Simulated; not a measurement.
# I6CrHg, PBE: a self-consistent calculation at fixed positions

Program: an electronic-structure code (development build), plane waves with its own PAW datasets. The cell is a known structure type with other elements put in, then strained and with its atoms displaced. It was generated, and needn't be a real material.

## Input

Lengths are in Å, energies in eV and positions fractional. Keys for the starting density, mixing and convergence are left out.

```yaml
crystal:
  lattice:
    - [7.322893, -0.033432, 0.00246]
    - [-3.690399, 6.391816, -0.009387]
    - [0.021583, -4.258796, 6.827978]
  atoms:
    - { symbol: I, position: [0.195812, 0.845345, 0.82079] }
    - { symbol: I, position: [0.924197, 0.165227, 0.762596] }
    - { symbol: I, position: [0.615968, 0.560293, 0.802567] }
    - { symbol: I, position: [0.781582, 0.125047, 0.190256] }
    - { symbol: I, position: [0.070729, 0.877283, 0.229512] }
    - { symbol: I, position: [0.341014, 0.476547, 0.227172] }
    - { symbol: Cr, position: [0.006499, 0.998627, 0.013932] }
    - { symbol: Hg, position: [0.518267, 0.023016, 0.503822] }
kpoints:
  mp_grid: { grid: [3, 4, 3], shift: [0.5, 0.0, 0.0] }
magnetization:
  spin_polarized: false
scf:
  occupations: { method: fermi_dirac }
  lower_state_search: "off"
hamiltonian:
  pseudopotentials: { kind: paw }
  xc: pbe
basis:
  ecutwfc: 420
```

## Result

- Free energy: -62268.0895 eV per cell, -7783.5112 eV per atom (its zero depends on the PAW datasets)
- Energy extrapolated to zero smearing: -62267.9193 eV per cell
- Valence electrons: 136
- k-points at the start of the run: 19
- Spin: not polarised

Electrons near each atom are the smooth valence density's integral over a sphere (radii in Å: I 1.40, Cr 1.40, Hg 1.40). The spheres may overlap, only waves up to 11 Å⁻¹ are summed, and the values aren't ionic charges.

| Atom | Electrons |
|---|---|
| I 1 | 15.14 |
| I 2 | 15.02 |
| I 3 | 15.04 |
| I 4 | 15.13 |
| I 5 | 15.12 |
| I 6 | 15.06 |
| Cr 7 | 13.69 |
| Hg 8 | 18.38 |

Long-wave Fourier components of the smooth valence density, as its integral over the cell times exp(-iG·r), in electrons:

| h k l | d, Å | Re | Im |
|---|---|---|---|
| 0 0 1 | 6.822 | 16.9 | -1.65 |
| 0 1 -1 | 6.091 | 2.81 | 10.2 |
| 1 -1 0 | 6.083 | 7.56 | 6.20 |
| 1 0 0 | 6.042 | 10.2 | -0.05 |
| 1 -1 1 | 5.415 | 37.8 | -3.79 |
| 0 1 0 | 5.405 | 36.9 | 0.13 |
| 1 0 -1 | 5.382 | 38.3 | 0.29 |
| 0 1 -2 | 3.995 | 34.1 | 6.29 |
| 1 -1 -1 | 3.987 | 17.6 | 0.97 |
| 1 0 1 | 3.977 | 19.3 | -3.84 |
| 1 -2 1 | 3.690 | -13.7 | -7.66 |
| 2 -1 0 | 3.661 | -5.48 | -5.14 |
| 1 1 -1 | 3.661 | -1.73 | -3.76 |
| 1 -1 2 | 3.447 | -1.32 | -6.59 |

This state isn't known to be the ground state.
